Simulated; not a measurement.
# Se8Be4, r2SCAN: a self-consistent calculation at fixed positions

Program: an electronic-structure code (development build), plane waves with its own PAW datasets. The cell is a known structure type with other elements put in, then strained and with its atoms displaced. It was generated, and needn't be a real material.

## Input

Lengths are in Å, energies in eV and positions fractional. Keys for the starting density, mixing and convergence are left out.

```yaml
crystal:
  lattice:
    - [6.491647, -0.11056, 0.035912]
    - [-3.183052, 5.640509, 0.008887]
    - [-0.137885, -1.993984, 6.034235]
  atoms:
    - { symbol: Se, position: [0.361787, 0.515724, 0.225058] }
    - { symbol: Se, position: [0.647608, 0.510243, 0.776857] }
    - { symbol: Be, position: [0.304438, 0.313049, 0.499375] }
    - { symbol: Be, position: [0.702922, 0.699481, 0.507181] }
    - { symbol: Se, position: [0.354992, 0.988755, 0.209225] }
    - { symbol: Se, position: [0.64966, 0.029509, 0.780151] }
    - { symbol: Se, position: [0.13813, 0.998713, 0.713034] }
    - { symbol: Se, position: [0.876435, 0.002188, 0.306638] }
    - { symbol: Se, position: [0.135083, 0.492118, 0.711984] }
    - { symbol: Se, position: [0.90524, 0.530764, 0.294533] }
    - { symbol: Be, position: [0.285751, 0.755036, 0.490577] }
    - { symbol: Be, position: [0.700706, 0.255781, 0.507892] }
kpoints:
  mp_grid: { grid: [3, 4, 3], shift: [0.5, 0.5, 0.5] }
magnetization:
  spin_polarized: false
scf:
  occupations: { method: fermi_dirac }
  lower_state_search: "off"
hamiltonian:
  pseudopotentials: { kind: paw }
  xc: r2scan
basis:
  ecutwfc: 500
```

## Result

- Free energy: -44197.4453 eV per cell, -3683.1204 eV per atom (its zero depends on the PAW datasets)
- Energy extrapolated to zero smearing: -44197.3163 eV per cell
- Valence electrons: 136
- k-points at the start of the run: 18
- Spin: not polarised

Electrons near each atom are the smooth valence density's integral over a sphere (radii in Å: Se 1.40, Be 1.31). The spheres may overlap, only waves up to 11 Å⁻¹ are summed, and the values aren't ionic charges.

| Atom | Electrons |
|---|---|
| Se 1 | 15.00 |
| Se 2 | 15.03 |
| Be 3 | 2.00 |
| Be 4 | 1.97 |
| Se 5 | 14.83 |
| Se 6 | 14.85 |
| Se 7 | 14.83 |
| Se 8 | 14.85 |
| Se 9 | 14.98 |
| Se 10 | 15.00 |
| Be 11 | 2.12 |
| Be 12 | 1.95 |

Long-wave Fourier components of the smooth valence density, as its integral over the cell times exp(-iG·r), in electrons:

| h k l | d, Å | Re | Im |
|---|---|---|---|
| 0 0 1 | 6.044 | -10.3 | 0.90 |
| 1 -1 0 | 5.563 | -2.19 | 0.12 |
| 1 0 0 | 5.516 | 4.08 | -2.79 |
| 0 1 0 | 5.311 | -0.90 | 2.63 |
| 0 1 -1 | 4.792 | -5.31 | -0.53 |
| 1 0 -1 | 4.476 | -9.32 | 0.77 |
| 1 -1 1 | 4.440 | -0.28 | -0.77 |
| 1 -1 -1 | 3.817 | -3.74 | -1.99 |
| 1 0 1 | 3.764 | -19.8 | -2.56 |
| 0 1 1 | 3.490 | 7.03 | -0.34 |
| 2 -1 0 | 3.246 | 0.30 | 0.29 |
| 1 -2 1 | 3.134 | -10.6 | -6.11 |
| 1 1 -1 | 3.130 | -1.70 | -3.51 |
| 1 -2 0 | 3.121 | -3.21 | -3.85 |

This state isn't known to be the ground state.
